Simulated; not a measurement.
# N6Th3Li6, a composed functional: a self-consistent calculation at fixed positions

Program: an electronic-structure code (development build), plane waves with its own PAW datasets. The cell is strained, with displaced atoms. It was generated, and needn't be a real material.

## Input

Lengths are in Å, energies in eV and positions fractional. Keys for the starting density, mixing and convergence are left out.

```yaml
crystal:
  lattice:
    - [3.255578, 5.649459, 0.002636]
    - [-3.248388, 5.645307, 0.002988]
    - [-0.000306, 0.002815, 5.626585]
  atoms:
    - { symbol: "N", position: [0.348256, 0.648952, 0.302676] }
    - { symbol: "N", position: [0.970946, 0.335505, 0.258647] }
    - { symbol: "N", position: [0.696456, 0.973334, 0.287562] }
    - { symbol: "N", position: [0.706337, 0.28332, 0.714199] }
    - { symbol: "N", position: [0.027547, 0.659563, 0.712508] }
    - { symbol: "N", position: [0.317117, 0.010673, 0.738265] }
    - { symbol: Th, position: [0.978062, 0.014649, 0.013486] }
    - { symbol: Th, position: [0.319707, 0.305203, 0.042687] }
    - { symbol: Th, position: [0.683211, 0.644496, 0.989198] }
    - { symbol: Li, position: [0.358045, 0.676877, 0.647469] }
    - { symbol: Li, position: [0.950362, 0.352999, 0.629116] }
    - { symbol: Li, position: [0.713824, 0.945109, 0.645036] }
    - { symbol: Li, position: [0.64736, 0.350666, 0.337676] }
    - { symbol: Li, position: [0.07615, 0.629494, 0.381277] }
    - { symbol: Li, position: [0.291547, 0.029503, 0.364847] }
kpoints:
  mp_grid: { grid: [3, 3, 3], shift: [0.5, 0.0, 0.5] }
magnetization:
  spin_polarized: false
scf:
  occupations: { method: fermi_dirac }
  lower_state_search: "off"
hamiltonian:
  pseudopotentials: { kind: paw }
  xc: { exchange: r2scan, correlation: pbesol }
basis:
  ecutwfc: 500
```

## Result

- Free energy: -43340.7357 eV per cell, -2889.3824 eV per atom (its zero depends on the PAW datasets)
- Energy extrapolated to zero smearing: -43340.7355 eV per cell
- Valence electrons: 84
- k-points at the start of the run: 14
- Spin: not polarised

Electrons near each atom are the smooth valence density's integral over a sphere (radii in Å: N 1.02, Th 1.40, Li 1.40). The spheres may overlap, only waves up to 11 Å⁻¹ are summed, and the values aren't ionic charges.

| Atom | Electrons |
|---|---|
| N 1 | 4.75 |
| N 2 | 4.89 |
| N 3 | 4.71 |
| N 4 | 4.74 |
| N 5 | 4.72 |
| N 6 | 4.72 |
| Th 7 | 8.58 |
| Th 8 | 8.50 |
| Th 9 | 8.50 |
| Li 10 | 3.32 |
| Li 11 | 3.42 |
| Li 12 | 3.38 |
| Li 13 | 3.53 |
| Li 14 | 3.70 |
| Li 15 | 3.16 |

Long-wave Fourier components of the smooth valence density, as its integral over the cell times exp(-iG·r), in electrons:

| h k l | d, Å | Re | Im |
|---|---|---|---|
| 1 1 0 | 5.647 | 1.11 | -1.34 |
| 1 0 0 | 5.639 | 3.45 | 1.80 |
| 0 1 0 | 5.633 | -0.01 | -1.97 |
| 0 0 1 | 5.627 | 9.58 | -2.04 |
| 1 1 1 | 3.988 | -1.05 | -2.17 |
| 1 1 -1 | 3.984 | -3.57 | -1.89 |
| 1 0 1 | 3.984 | -0.57 | 2.32 |
| 1 0 -1 | 3.982 | 2.05 | 0.13 |
| 0 1 1 | 3.982 | -0.91 | -0.84 |
| 0 1 -1 | 3.980 | 3.55 | -4.55 |
| 2 1 0 | 3.260 | -2.04 | 2.78 |
| 1 2 0 | 3.257 | -5.45 | 1.16 |
| 1 -1 0 | 3.252 | -3.38 | 2.05 |
| 2 2 0 | 2.824 | -1.75 | -0.77 |

This state isn't known to be the ground state.
